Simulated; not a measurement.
# ZnFeSb, r2SCAN: a self-consistent calculation at fixed positions

Program: an electronic-structure code (development build), plane waves with its own PAW datasets. The cell is strained, with displaced atoms. It was generated, and needn't be a real material.

## Input

Lengths are in Å, energies in eV and positions fractional. Keys for the starting density, mixing and convergence are left out.

```yaml
crystal:
  lattice:
    - [-0.008621, 2.774282, 2.778548]
    - [2.786889, 0.00983, 2.760097]
    - [2.800693, 2.769635, -0.003974]
  atoms:
    - { symbol: Zn, position: [0.758596, 0.693205, 0.750004] }
    - { symbol: Fe, position: [0.235701, 0.213922, 0.292328] }
    - { symbol: Sb, position: [0.052673, 0.004093, 0.950074] }
kpoints:
  mp_grid: { grid: [6, 6, 6], shift: [0.5, 0.0, 0.5] }
magnetization:
  spin_polarized: false
scf:
  occupations: { method: fermi_dirac, width: 0.1068 }
  lower_state_search: "off"
hamiltonian:
  pseudopotentials: { kind: paw }
  xc: r2scan
basis:
  ecutwfc: 500
```

## Result

- Free energy: -14306.0918 eV per cell, -4768.6973 eV per atom (its zero depends on the PAW datasets)
- Energy extrapolated to zero smearing: -14306.0434 eV per cell
- Valence electrons: 43
- k-points at the start of the run: 108
- Spin: not polarised

Electrons near each atom are the smooth valence density's integral over a sphere (radii in Å: Zn 1.40, Fe 1.40, Sb 1.40). The spheres may overlap, only waves up to 11 Å⁻¹ are summed, and the values aren't ionic charges.

| Atom | Electrons |
|---|---|
| Zn 1 | 12.07 |
| Fe 2 | 16.44 |
| Sb 3 | 14.11 |

Long-wave Fourier components of the smooth valence density, as its integral over the cell times exp(-iG·r), in electrons:

| h k l | d, Å | Re | Im |
|---|---|---|---|
| 1 0 0 | 3.221 | 10.5 | -6.29 |
| 0 0 1 | 3.213 | 5.71 | 0.07 |
| 1 1 1 | 3.208 | 11.4 | 3.24 |
| 0 1 0 | 3.192 | 8.98 | -3.75 |
| 0 1 1 | 2.798 | -10.6 | 0.02 |
| 1 1 0 | 2.771 | -10.3 | -8.82 |
| 1 0 1 | 2.767 | -10.6 | 2.24 |
| 1 0 -1 | 1.977 | 18.7 | -0.88 |
| 1 1 2 | 1.969 | 19.6 | 1.62 |
| 1 -1 0 | 1.966 | 19.4 | -5.35 |
| 2 1 1 | 1.963 | 19.6 | 0.62 |
| 1 2 1 | 1.961 | 18.6 | 5.72 |
| 0 1 -1 | 1.953 | 18.4 | 4.20 |
| 0 1 2 | 1.688 | 7.79 | 4.16 |

This state isn't known to be the ground state.
